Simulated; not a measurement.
# K2H6B6, r2SCAN: a self-consistent calculation at fixed positions

Program: an electronic-structure code (development build), plane waves with its own PAW datasets. The cell is a known structure type with other elements put in, at an estimated volume. It was generated, and needn't be a real material.

## Input

Lengths are in Å, energies in eV and positions fractional. Keys for the starting density, mixing and convergence are left out.

```yaml
crystal:
  lattice:
    - [0.0, 4.643317, 4.643317]
    - [4.643317, 0.0, 4.643317]
    - [4.643317, 4.643317, 0.0]
  atoms:
    - { symbol: K, position: [0.25, 0.25, 0.25] }
    - { symbol: K, position: [0.75, 0.75, 0.75] }
    - { symbol: H, position: [0.7565, 0.2435, 0.2435] }
    - { symbol: H, position: [0.2435, 0.7565, 0.2435] }
    - { symbol: H, position: [0.2435, 0.7565, 0.7565] }
    - { symbol: H, position: [0.7565, 0.2435, 0.7565] }
    - { symbol: H, position: [0.2435, 0.2435, 0.7565] }
    - { symbol: H, position: [0.7565, 0.7565, 0.2435] }
    - { symbol: B, position: [0.8726, 0.1274, 0.1274] }
    - { symbol: B, position: [0.1274, 0.8726, 0.1274] }
    - { symbol: B, position: [0.1274, 0.8726, 0.8726] }
    - { symbol: B, position: [0.8726, 0.1274, 0.8726] }
    - { symbol: B, position: [0.1274, 0.1274, 0.8726] }
    - { symbol: B, position: [0.8726, 0.8726, 0.1274] }
kpoints:
  mp_grid: { grid: [4, 4, 4], shift: [0.0, 0.0, 0.0] }
magnetization:
  spin_polarized: false
scf:
  occupations: { method: cold, width: 0.2454 }
  lower_state_search: "off"
hamiltonian:
  pseudopotentials: { kind: paw }
  xc: r2scan
basis:
  ecutwfc: 500
```

## Result

- Free energy: -4123.1281 eV per cell, -294.5092 eV per atom (its zero depends on the PAW datasets)
- Energy extrapolated to zero smearing: -4123.1281 eV per cell
- Valence electrons: 42
- k-points at the start of the run: 8
- Spin: not polarised

Electrons near each atom are the smooth valence density's integral over a sphere (radii in Å: K 1.40, H 0.66, B 1.15). The spheres may overlap, only waves up to 11 Å⁻¹ are summed, and the values aren't ionic charges.

| Atom | Electrons |
|---|---|
| K 1 | 7.77 |
| K 2 | 7.77 |
| H 3 | 0.88 |
| H 4 | 0.88 |
| H 5 | 0.88 |
| H 6 | 0.88 |
| H 7 | 0.88 |
| H 8 | 0.88 |
| B 9 | 3.95 |
| B 10 | 3.95 |
| B 11 | 3.95 |
| B 12 | 3.95 |
| B 13 | 3.95 |
| B 14 | 3.95 |

Long-wave Fourier components of the smooth valence density, as its integral over the cell times exp(-iG·r), in electrons:

| h k l | d, Å | Re | Im |
|---|---|---|---|
| 0 0 1 | 5.362 | 10.4 | 0.00 |
| 0 1 0 | 5.362 | 10.4 | 0.00 |
| 1 0 0 | 5.362 | 10.4 | 0.00 |
| 1 1 1 | 5.362 | 10.4 | 0.00 |
| 0 1 1 | 4.643 | -2.75 | 0.00 |
| 1 0 1 | 4.643 | -2.75 | 0.00 |
| 1 1 0 | 4.643 | -2.75 | 0.00 |
| 1 2 1 | 3.283 | 12.4 | 0.00 |
| 2 1 1 | 3.283 | 12.4 | 0.00 |
| 0 1 -1 | 3.283 | 12.4 | 0.00 |
| 1 0 -1 | 3.283 | 12.4 | 0.00 |
| 1 1 2 | 3.283 | 12.4 | 0.00 |
| 1 -1 0 | 3.283 | 12.4 | 0.00 |
| 0 1 2 | 2.800 | 1.56 | 0.00 |

This state isn't known to be the ground state.
